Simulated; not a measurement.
# SrSnHGa, PBE: a self-consistent calculation at fixed positions

Program: an electronic-structure code (development build), plane waves with its own PAW datasets. The cell matches entry 4124022 of the Crystallography Open Database, at 0.992 times its volume per atom.

## Input

Lengths are in Å, energies in eV and positions fractional. Keys for the starting density, mixing and convergence are left out.

```yaml
crystal:
  lattice:
    - [4.470926, 0.0, 0.0]
    - [-2.235463, 3.87194, 0.0]
    - [0.0, 0.0, 5.177334]
  atoms:
    - { symbol: Sr, position: [0.0, 0.0, 0.0] }
    - { symbol: Sn, position: [0.3333, 0.6667, 0.4521] }
    - { symbol: H, position: [0.6667, 0.3333, 0.9366] }
    - { symbol: Ga, position: [0.6667, 0.3333, 0.6006] }
kpoints:
  mp_grid: { grid: [5, 5, 4], shift: [0.0, 0.0, 0.0] }
magnetization:
  spin_polarized: false
scf:
  occupations: { method: fermi_dirac }
  lower_state_search: "off"
hamiltonian:
  pseudopotentials: { kind: paw }
  xc: pbe
basis:
  ecutwfc: 420
```

## Result

- Free energy: -13369.1013 eV per cell, -3342.2753 eV per atom (its zero depends on the PAW datasets)
- Energy extrapolated to zero smearing: -13369.0985 eV per cell
- Valence electrons: 38
- k-points at the start of the run: 33
- Spin: not polarised

Electrons near each atom are the smooth valence density's integral over a sphere (radii in Å: Sr 1.40, Sn 1.40, H 0.66, Ga 1.40). The spheres may overlap, only waves up to 11 Å⁻¹ are summed, and the values aren't ionic charges.

| Atom | Electrons |
|---|---|
| Sr 1 | 8.01 |
| Sn 2 | 12.37 |
| H 3 | 0.66 |
| Ga 4 | 12.15 |

Long-wave Fourier components of the smooth valence density, as its integral over the cell times exp(-iG·r), in electrons:

| h k l | d, Å | Re | Im |
|---|---|---|---|
| 0 0 1 | 5.177 | -11.9 | 3.62 |
| 0 1 0 | 3.872 | -4.61 | -0.99 |
| 1 0 0 | 3.872 | -4.61 | 0.99 |
| 1 -1 0 | 3.872 | -4.62 | -0.99 |
| 0 1 1 | 3.101 | 19.3 | -2.66 |
| 0 1 -1 | 3.101 | 5.01 | 0.54 |
| 1 0 1 | 3.101 | 5.01 | -0.54 |
| 1 0 -1 | 3.101 | 19.3 | 2.66 |
| 1 -1 1 | 3.101 | 19.3 | -2.66 |
| 1 -1 -1 | 3.101 | 5.02 | 0.54 |
| 0 0 2 | 2.589 | 12.6 | -3.53 |
| 1 1 0 | 2.236 | 17.0 | 0.00 |
| 1 -2 0 | 2.236 | 17.0 | 0.00 |
| 2 -1 0 | 2.236 | 17.0 | 0.00 |

This state isn't known to be the ground state.
